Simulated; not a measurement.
# Br6Ir2, PBE: a self-consistent calculation at fixed positions

Program: an electronic-structure code (development build), plane waves with its own PAW datasets. The cell is strained, with displaced atoms. It was generated, and needn't be a real material.

## Input

Lengths are in Å, energies in eV and positions fractional. Keys for the starting density, mixing and convergence are left out.

```yaml
crystal:
  lattice:
    - [6.425393, 0.067338, -0.0399]
    - [3.154016, -5.564114, 0.031149]
    - [2.111182, 0.077622, -5.871232]
  atoms:
    - { symbol: Br, position: [0.430914, 0.664731, 0.205003] }
    - { symbol: Br, position: [0.90405, 0.672521, 0.765489] }
    - { symbol: Br, position: [0.565819, 0.340168, 0.776028] }
    - { symbol: Br, position: [0.04903, 0.353231, 0.245984] }
    - { symbol: Ir, position: [0.14398, 0.669521, 0.038157] }
    - { symbol: Ir, position: [0.840392, 0.316148, 0.993271] }
    - { symbol: Br, position: [0.209869, 0.018152, 0.805057] }
    - { symbol: Br, position: [0.778317, 0.012293, 0.215784] }
kpoints:
  mp_grid: { grid: [4, 3, 3], shift: [0.0, 0.5, 0.0] }
magnetization:
  spin_polarized: false
scf:
  occupations: { method: fermi_dirac }
  lower_state_search: "off"
hamiltonian:
  pseudopotentials: { kind: paw }
  xc: pbe
basis:
  ecutwfc: 420
```

## Result

- Free energy: -40570.5929 eV per cell, -5071.3241 eV per atom (its zero depends on the PAW datasets)
- Energy extrapolated to zero smearing: -40570.5918 eV per cell
- Valence electrons: 76
- k-points at the start of the run: 19
- Spin: not polarised

Electrons near each atom are the smooth valence density's integral over a sphere (radii in Å: Br 1.40, Ir 1.40). The spheres may overlap, only waves up to 11 Å⁻¹ are summed, and the values aren't ionic charges.

| Atom | Electrons |
|---|---|
| Br 1 | 6.21 |
| Br 2 | 6.05 |
| Br 3 | 6.10 |
| Br 4 | 6.17 |
| Ir 5 | 16.03 |
| Ir 6 | 16.25 |
| Br 7 | 6.34 |
| Br 8 | 6.38 |

Long-wave Fourier components of the smooth valence density, as the integral over the cell of the density times exp(-iG·r), in electrons:

| h k l | d, Å | Re | Im |
|---|---|---|---|
| 0 0 1 | 5.857 | 34.8 | -2.85 |
| 0 1 0 | 5.596 | -13.4 | -1.01 |
| 1 0 0 | 5.340 | 18.2 | 2.15 |
| 1 1 0 | 5.281 | 15.0 | 0.51 |
| 1 0 1 | 4.758 | 12.3 | -1.67 |
| 1 1 1 | 4.657 | 16.2 | -1.64 |
| 0 1 -1 | 4.084 | -12.8 | -1.83 |
| 0 1 1 | 4.009 | -6.46 | 1.12 |
| 1 1 -1 | 3.452 | 9.55 | 1.44 |
| 1 0 -1 | 3.445 | 13.8 | 2.21 |
| 1 -1 0 | 3.192 | -19.3 | -0.08 |
| 2 1 1 | 3.160 | 20.4 | 0.64 |
| 1 2 0 | 3.154 | -19.2 | -3.05 |
| 1 -1 1 | 3.070 | -2.83 | 3.96 |

This state isn't known to be the ground state.
